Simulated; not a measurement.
# Tm2As4Cu2, PBE: a self-consistent calculation at fixed positions

Program: an electronic-structure code (development build), plane waves with its own PAW datasets. The cell matches entry 8100828 of the Crystallography Open Database, at 1.050 times its volume per atom.

## Input

Lengths are in Å, energies in eV and positions fractional. Keys for the starting density, mixing and convergence are left out.

```yaml
crystal:
  lattice:
    - [3.91705301, 0.0, 0.0]
    - [0.0, 3.91705301, 0.0]
    - [0.0, 0.0, 9.93797206]
  atoms:
    - { symbol: Tm, position: [0.25, 0.25, 0.23632], spin: 2.0 }
    - { symbol: Tm, position: [0.75, 0.75, 0.76368], spin: -2.0 }
    - { symbol: As, position: [0.75, 0.25, 0.0] }
    - { symbol: As, position: [0.25, 0.75, 0.0] }
    - { symbol: As, position: [0.75, 0.75, 0.33565] }
    - { symbol: As, position: [0.25, 0.25, 0.66435] }
    - { symbol: Cu, position: [0.75, 0.25, 0.5], spin: 1.0 }
    - { symbol: Cu, position: [0.25, 0.75, 0.5], spin: -1.0 }
kpoints:
  mp_grid: { grid: [5, 5, 2], shift: [0.5, 0.5, 0.0] }
magnetization:
  spin_polarized: true
scf:
  occupations: { method: gaussian, width: 0.0928 }
hamiltonian:
  pseudopotentials: { kind: paw }
  xc: pbe
basis:
  ecutwfc: 420
```

## Result

- Free energy: -58503.5504 eV per cell, -7312.9438 eV per atom (its zero depends on the PAW datasets)
- Energy extrapolated to zero smearing: -58503.5136 eV per cell
- Valence electrons: 144
- k-points at the start of the run: 18
- Spin: collinear
- Total spin moment of the cell: about 0.0 μB

Electrons near each atom are the smooth valence density's integral over a sphere (radii in Å: Tm 1.40, As 1.40, Cu 1.40). The spheres may overlap, only waves up to 11 Å⁻¹ are summed, and the values aren't ionic charges. The spin moments are the program's own, from other spheres that don't overlap.

| Atom | Electrons | Spin moment, μB |
|---|---|---|
| Tm 1 | 20.85 | 1.45 |
| Tm 2 | 20.85 | -1.45 |
| As 3 | 13.98 | 0.00 |
| As 4 | 13.98 | 0.00 |
| As 5 | 14.22 | 0.01 |
| As 6 | 14.22 | -0.01 |
| Cu 7 | 18.58 | 0.00 |
| Cu 8 | 18.58 | 0.00 |

Long-wave Fourier components of the smooth valence density, as its integral over the cell times exp(-iG·r), in electrons:

| h k l | d, Å | Re | Im |
|---|---|---|---|
| 0 0 1 | 9.938 | -19.2 | 0.00 |
| 0 0 2 | 4.969 | 8.99 | 0.00 |
| 0 1 1 | 3.644 | -15.2 | 0.00 |
| 0 1 -1 | 3.644 | 15.2 | 0.00 |
| 1 0 1 | 3.644 | -15.2 | 0.00 |
| 1 0 -1 | 3.644 | 15.2 | 0.00 |
| 0 0 3 | 3.313 | 3.76 | 0.00 |
| 0 1 2 | 3.076 | -23.5 | 0.00 |
| 0 1 -2 | 3.076 | 23.5 | 0.00 |
| 1 0 2 | 3.076 | -23.5 | 0.00 |
| 1 0 -2 | 3.076 | 23.5 | 0.00 |
| 1 1 0 | 2.770 | -1.86 | 0.00 |
| 1 -1 0 | 2.770 | 1.86 | 0.00 |
| 1 1 1 | 2.668 | -1.99 | 0.00 |

This state isn't known to be the ground state. An open f shell has many self-consistent states, and a run often ends in a higher one.
